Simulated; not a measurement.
# Cl8SbI3, PBE with spin-orbit coupling: a self-consistent calculation at fixed positions

Program: an electronic-structure code (development build), plane waves with its own PAW datasets. The cell is strained, with displaced atoms. It was generated, and needn't be a real material.

## Input

Lengths are in Å, energies in eV and positions fractional. Keys for the starting density, mixing and convergence are left out.

```yaml
crystal:
  lattice:
    - [7.099934, 0.038999, 0.114246]
    - [1.081739, 7.121964, 0.061141]
    - [1.098811, 0.135076, 7.6153]
  atoms:
    - { symbol: Cl, position: [0.501965, 0.249159, 0.918032] }
    - { symbol: Cl, position: [0.506642, 0.764017, 0.07447] }
    - { symbol: Cl, position: [0.82537, 0.231659, 0.494988] }
    - { symbol: Cl, position: [0.159472, 0.781311, 0.520749] }
    - { symbol: Cl, position: [0.718867, 0.701624, 0.427177] }
    - { symbol: Cl, position: [0.2776, 0.297414, 0.559905] }
    - { symbol: Sb, position: [0.003189, 0.487342, 0.50696] }
    - { symbol: I, position: [0.005031, 0.000655, 0.000549] }
    - { symbol: I, position: [0.663144, 0.215664, 0.168679] }
    - { symbol: I, position: [0.359765, 0.770456, 0.830295] }
    - { symbol: Cl, position: [0.10765, 0.480612, 0.197356] }
    - { symbol: Cl, position: [0.902187, 0.540708, 0.793887] }
kpoints:
  mp_grid: { grid: [3, 3, 3], shift: [0.0, 0.0, 0.0] }
magnetization:
  noncollinear: true
  spin_orbit: true
scf:
  occupations: { method: cold, width: 0.0141 }
hamiltonian:
  pseudopotentials: { kind: paw_fr }
  xc: pbe
basis:
  ecutwfc: 420
```

## Result

- Free energy: -37675.1883 eV per cell, -3139.5990 eV per atom (its zero depends on the PAW datasets)
- Energy extrapolated to zero smearing: -37675.1883 eV per cell
- Valence electrons: 122
- k-points at the start of the run: 14
- Spin: spinor wavefunctions, with every site's spin moment under 0.01 μB

Electrons near each atom are the smooth valence density's integral over a sphere (radii in Å: Cl 1.28, Sb 1.40, I 1.40). The spheres may overlap, only waves up to 11 Å⁻¹ are summed, and the values aren't ionic charges.

| Atom | Electrons |
|---|---|
| Cl 1 | 6.15 |
| Cl 2 | 6.21 |
| Cl 3 | 6.19 |
| Cl 4 | 6.16 |
| Cl 5 | 6.17 |
| Cl 6 | 6.25 |
| Sb 7 | 13.28 |
| I 8 | 15.00 |
| I 9 | 14.96 |
| I 10 | 15.01 |
| Cl 11 | 6.20 |
| Cl 12 | 6.27 |

Long-wave Fourier components of the smooth valence density, as its integral over the cell times exp(-iG·r), in electrons:

| h k l | d, Å | Re | Im |
|---|---|---|---|
| 0 0 1 | 7.596 | 7.77 | 1.06 |
| 0 1 0 | 7.114 | -6.05 | -0.06 |
| 1 0 0 | 6.931 | 12.3 | 0.78 |
| 1 0 1 | 5.563 | 1.88 | -0.21 |
| 1 1 0 | 5.386 | 11.4 | -0.84 |
| 0 1 1 | 5.253 | 9.66 | -0.09 |
| 0 1 -1 | 5.134 | 43.4 | 2.77 |
| 1 0 -1 | 4.769 | -33.5 | 0.80 |
| 1 1 1 | 4.707 | 42.7 | 0.00 |
| 1 -1 0 | 4.629 | -26.5 | 2.61 |
| 1 1 -1 | 4.135 | 14.6 | 0.61 |
| 1 -1 1 | 4.116 | 10.7 | 0.68 |
| 1 -1 -1 | 3.808 | 6.75 | 0.50 |
| 0 0 2 | 3.798 | 22.0 | -1.62 |

This state isn't known to be the ground state.
